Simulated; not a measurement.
# Ti2N2H, r2SCAN0: a self-consistent calculation at fixed positions

Program: an electronic-structure code (development build), plane waves with its own PAW datasets. The cell is a crystal's, with a point defect. It was generated, and needn't be a real material.

## Input

Lengths are in Å, energies in eV and positions fractional. Keys for the starting density, mixing and convergence are left out.

```yaml
crystal:
  lattice:
    - [-2.139589, 0.015285, 2.175627]
    - [2.097634, 0.016171, 2.133672]
    - [0.000886, 4.433031, 0.031456]
  atoms:
    - { symbol: Ti, position: [0.995482, 0.012375, 0.011014], spin: 1.0 }
    - { symbol: Ti, position: [0.518565, 0.490962, 0.498511], spin: -1.0 }
    - { symbol: "N", position: [0.015205, 0.981671, 0.500603] }
    - { symbol: "N", position: [0.472906, 0.534321, 0.993122] }
    - { symbol: H, position: [0.947111, 0.41551, 0.691119] }
kpoints:
  mp_grid: { grid: [6, 6, 4], shift: [0, 0, 0] }
magnetization:
  spin_polarized: true
scf:
  occupations: { method: fermi_dirac }
hamiltonian:
  pseudopotentials: { kind: paw }
  xc: r2scan0
basis:
  ecutwfc: 500
```

## Result

- Free energy: -5795.2677 eV per cell, -1159.0535 eV per atom (its zero depends on the PAW datasets)
- Energy extrapolated to zero smearing: -5795.2627 eV per cell
- Valence electrons: 35
- k-points at the start of the run: 76
- Spin: collinear, with every site's spin moment under 0.01 μB

Electrons near each atom are the smooth valence density's integral over a sphere (radii in Å: Ti 1.40, N 1.02, H 0.66). The spheres may overlap, only waves up to 11 Å⁻¹ are summed, and the values aren't ionic charges.

| Atom | Electrons |
|---|---|
| Ti 1 | 11.42 |
| Ti 2 | 11.63 |
| N 3 | 5.08 |
| N 4 | 5.05 |
| H 5 | 0.81 |

Long-wave Fourier components of the smooth valence density, as its integral over the cell times exp(-iG·r), in electrons:

| h k l | d, Å | Re | Im |
|---|---|---|---|
| 0 0 1 | 4.433 | -0.33 | 0.24 |
| 1 0 0 | 3.051 | 0.71 | 0.37 |
| 0 1 0 | 2.991 | -0.64 | -0.15 |
| 1 0 1 | 2.525 | 6.12 | -0.85 |
| 1 0 -1 | 2.502 | 6.45 | -0.88 |
| 0 1 1 | 2.492 | 6.90 | -0.71 |
| 0 1 -1 | 2.468 | 6.43 | 1.22 |
| 0 0 2 | 2.216 | 15.4 | -0.80 |
| 1 1 0 | 2.154 | 14.9 | -1.05 |
| 1 -1 0 | 2.118 | 14.0 | 0.09 |
| 1 1 1 | 1.949 | 0.41 | -0.49 |
| 1 1 -1 | 1.927 | -0.31 | 0.57 |
| 1 -1 -1 | 1.912 | 0.07 | 3.07 |
| 1 -1 1 | 1.911 | 0.01 | 1.69 |

This state isn't known to be the ground state. A hybrid can settle in a wrong state on a partly filled d or f shell, so these values are doubtful.
